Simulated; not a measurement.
# Fe2O2Cl2, PBE0: a self-consistent calculation at fixed positions

Program: an electronic-structure code (development build), plane waves with its own PAW datasets. The cell is strained, with displaced atoms. It was generated, and needn't be a real material.

## Input

Lengths are in Å, energies in eV and positions fractional. Keys for the starting density, mixing and convergence are left out.

```yaml
crystal:
  lattice:
    - [3.596304, 0.067948, 0.038805]
    - [0.14405, 7.788613, -0.078653]
    - [0.034149, -0.032648, 3.276709]
  atoms:
    - { symbol: Fe, position: [0.975061, 0.107941, 0.514851], spin: 4.0 }
    - { symbol: Fe, position: [0.505199, 0.903279, 0.993995], spin: 4.0 }
    - { symbol: O, position: [0.006882, 0.919991, 0.00503] }
    - { symbol: O, position: [0.494212, 0.083252, 0.524786] }
    - { symbol: Cl, position: [0.996436, 0.309394, 0.997606] }
    - { symbol: Cl, position: [0.482404, 0.691052, 0.490347] }
kpoints:
  mp_grid: { grid: [5, 3, 6], shift: [0, 0, 0] }
magnetization:
  spin_polarized: true
scf:
  occupations: { method: fermi_dirac }
hamiltonian:
  pseudopotentials: { kind: paw }
  xc: pbe0
basis:
  ecutwfc: 420
```

## Result

- Free energy: -12255.7341 eV per cell, -2042.6224 eV per atom (its zero depends on the PAW datasets)
- Energy extrapolated to zero smearing: -12255.7341 eV per cell
- Valence electrons: 58
- k-points at the start of the run: 46
- Spin: collinear
- Total spin moment of the cell: about 10.0 μB

Electrons near each atom are the smooth valence density's integral over a sphere (radii in Å: Fe 1.40, O 0.95, Cl 1.28). The spheres may overlap, only waves up to 11 Å⁻¹ are summed, and the values aren't ionic charges. The spin moments are the program's own, from other spheres that don't overlap.

| Atom | Electrons | Spin moment, μB |
|---|---|---|
| Fe 1 | 16.30 | 3.71 |
| Fe 2 | 16.24 | 3.77 |
| O 3 | 5.87 | 0.42 |
| O 4 | 5.89 | 0.41 |
| Cl 5 | 6.34 | 0.22 |
| Cl 6 | 6.30 | 0.23 |

Long-wave Fourier components of the smooth valence density, as its integral over the cell times exp(-iG·r), in electrons:

| h k l | d, Å | Re | Im |
|---|---|---|---|
| 0 1 0 | 7.783 | 29.2 | -0.91 |
| 0 2 0 | 3.892 | 5.36 | -0.61 |
| 1 0 0 | 3.594 | -0.12 | 1.53 |
| 1 1 0 | 3.311 | 0.87 | -15.1 |
| 0 0 1 | 3.276 | 0.10 | 1.95 |
| 1 -1 0 | 3.217 | -1.96 | 17.8 |
| 0 1 -1 | 3.042 | -0.52 | 9.40 |
| 0 1 1 | 2.997 | 1.67 | 12.8 |
| 1 2 0 | 2.691 | -0.25 | -8.41 |
| 0 3 0 | 2.594 | -1.98 | 0.73 |
| 1 -2 0 | 2.592 | -2.32 | 9.42 |
| 0 2 -1 | 2.532 | 0.46 | 28.9 |
| 0 2 1 | 2.481 | 2.58 | 29.6 |
| 1 0 1 | 2.448 | -7.03 | -0.92 |

This state isn't known to be the ground state. A hybrid can settle in a wrong state on a partly filled d or f shell, so these values are doubtful.
